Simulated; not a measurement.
# Mn2Ir2, PBE0: a self-consistent calculation at fixed positions

Program: an electronic-structure code (development build), plane waves with its own PAW datasets. The cell is strained, with displaced atoms. It was generated, and needn't be a real material.

## Input

Lengths are in Å, energies in eV and positions fractional. Keys for the starting density, mixing and convergence are left out.

```yaml
crystal:
  lattice:
    - [3.882077, -0.014905, 0.036673]
    - [-0.014905, 3.896118, 0.06452]
    - [0.034657, 0.060972, 3.667242]
  atoms:
    - { symbol: Mn, position: [0.002217, 0.514166, 0.526623], spin: 4.5 }
    - { symbol: Mn, position: [0.481577, 0.022344, 0.518936], spin: -4.5 }
    - { symbol: Ir, position: [0.970893, 0.099303, 0.977862], spin: 1.0 }
    - { symbol: Ir, position: [0.461316, 0.51551, 0.049493], spin: -1.0 }
kpoints:
  mp_grid: { grid: [5, 5, 5], shift: [0, 0, 0] }
magnetization:
  spin_polarized: true
scf:
  occupations: { method: fermi_dirac }
hamiltonian:
  pseudopotentials: { kind: paw }
  xc: pbe0
basis:
  ecutwfc: 420
```

## Result

- Free energy: -31665.0838 eV per cell, -7916.2709 eV per atom (its zero depends on the PAW datasets)
- Energy extrapolated to zero smearing: -31665.0752 eV per cell
- Valence electrons: 64
- k-points at the start of the run: 63
- Spin: collinear
- Total spin moment of the cell: about -0.3 μB

Electrons near each atom are the smooth valence density's integral over a sphere (radii in Å: Mn 1.40, Ir 1.40). The spheres may overlap, only waves up to 11 Å⁻¹ are summed, and the values aren't ionic charges. The spin moments are the program's own, from other spheres that don't overlap.

| Atom | Electrons | Spin moment, μB |
|---|---|---|
| Mn 1 | 14.85 | 3.58 |
| Mn 2 | 14.61 | -3.94 |
| Ir 3 | 16.34 | -0.06 |
| Ir 4 | 16.27 | -0.06 |

Long-wave Fourier components of the smooth valence density, as its integral over the cell times exp(-iG·r), in electrons:

| h k l | d, Å | Re | Im |
|---|---|---|---|
| 0 1 0 | 3.894 | -2.32 | -6.60 |
| 1 0 0 | 3.881 | 0.23 | -2.27 |
| 0 0 1 | 3.665 | 0.09 | 1.33 |
| 1 -1 0 | 2.760 | -4.39 | 6.48 |
| 1 1 0 | 2.738 | -2.35 | -1.32 |
| 0 1 1 | 2.715 | -0.27 | -0.57 |
| 1 0 1 | 2.691 | -0.29 | 5.15 |
| 1 0 -1 | 2.640 | 1.16 | -3.45 |
| 0 1 -1 | 2.626 | -2.24 | -6.82 |
| 1 1 1 | 2.233 | 29.4 | -6.55 |
| 1 -1 -1 | 2.216 | 26.3 | 13.2 |
| 1 -1 1 | 2.195 | 26.7 | 5.91 |
| 1 1 -1 | 2.156 | 27.1 | 0.58 |
| 0 2 0 | 1.947 | 21.1 | -9.46 |

This state isn't known to be the ground state.
